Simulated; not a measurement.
# Ga10Mn4, PBE: a self-consistent calculation at fixed positions

Program: an electronic-structure code (development build), plane waves with its own PAW datasets. The cell is a slab in vacuum. It was generated, and needn't be a real material.

## Input

Lengths are in Å, energies in eV and positions fractional. Keys for the starting density, mixing and convergence are left out.

```yaml
crystal:
  lattice:
    - [8.396548, 0.0, 0.0]
    - [0.015384, 2.611433, 0.0]
    - [0.0, 0.0, 19.685421]
  atoms:
    - { symbol: Ga, position: [0.995238, 0.972386, 0.114198] }
    - { symbol: Ga, position: [0.51597, 0.791918, 0.329315] }
    - { symbol: Ga, position: [0.053486, 0.827007, 0.418277] }
    - { symbol: Ga, position: [0.219177, 0.826595, 0.299377] }
    - { symbol: Ga, position: [0.942011, 0.991055, 0.245069] }
    - { symbol: Ga, position: [0.806873, 0.847804, 0.361918] }
    - { symbol: Ga, position: [0.430268, 0.856657, 0.199544] }
    - { symbol: Ga, position: [0.299639, 0.984614, 0.086772] }
    - { symbol: Ga, position: [0.56063, 0.964378, 0.031622] }
    - { symbol: Ga, position: [0.723039, 0.957308, 0.149057] }
    - { symbol: Mn, position: [0.165189, 0.445744, 0.187115] }
    - { symbol: Mn, position: [0.699808, 0.396924, 0.254358] }
    - { symbol: Mn, position: [0.825579, 0.431496, 0.039488] }
    - { symbol: Mn, position: [0.313002, 0.336977, 0.414123] }
kpoints:
  mp_grid: { grid: [2, 7, 1], shift: [0.5, 0.5, 0.0] }
magnetization:
  spin_polarized: false
scf:
  occupations: { method: gaussian, width: 0.2892 }
  lower_state_search: "off"
hamiltonian:
  pseudopotentials: { kind: paw }
  xc: pbe
basis:
  ecutwfc: 420
```

## Result

- Free energy: -53420.0374 eV per cell, -3815.7170 eV per atom (its zero depends on the PAW datasets)
- Energy extrapolated to zero smearing: -53419.6798 eV per cell
- Valence electrons: 190
- k-points at the start of the run: 7
- Spin: not polarised

Electrons near each atom are the smooth valence density's integral over a sphere (radii in Å: Ga 1.40, Mn 1.40). The spheres may overlap, only waves up to 11 Å⁻¹ are summed, and the values aren't ionic charges.

| Atom | Electrons |
|---|---|
| Ga 1 | 12.69 |
| Ga 2 | 12.43 |
| Ga 3 | 12.21 |
| Ga 4 | 12.37 |
| Ga 5 | 12.62 |
| Ga 6 | 12.27 |
| Ga 7 | 12.35 |
| Ga 8 | 12.27 |
| Ga 9 | 12.14 |
| Ga 10 | 12.52 |
| Mn 11 | 15.07 |
| Mn 12 | 15.06 |
| Mn 13 | 14.58 |
| Mn 14 | 14.37 |

Long-wave Fourier components of the smooth valence density, as its integral over the cell times exp(-iG·r), in electrons:

| h k l | d, Å | Re | Im |
|---|---|---|---|
| 0 0 1 | 19.685 | 22.7 | -133 |
| 0 0 2 | 9.843 | -24.8 | -11.2 |
| 1 0 0 | 8.396 | 5.27 | 1.95 |
| 1 0 1 | 7.723 | -4.00 | 13.3 |
| 1 0 -1 | 7.723 | -2.48 | 22.5 |
| 0 0 3 | 6.562 | 10.8 | -27.7 |
| 1 0 2 | 6.388 | 6.50 | -4.19 |
| 1 0 -2 | 6.388 | -6.50 | 4.73 |
| 1 0 3 | 5.170 | -24.0 | 10.2 |
| 1 0 -3 | 5.170 | -4.43 | 25.5 |
| 0 0 4 | 4.921 | -8.19 | -4.73 |
| 1 0 4 | 4.246 | 12.4 | 25.9 |
| 1 0 -4 | 4.246 | -28.7 | 3.28 |
| 2 0 0 | 4.198 | -16.6 | 5.96 |

This state isn't known to be the ground state.
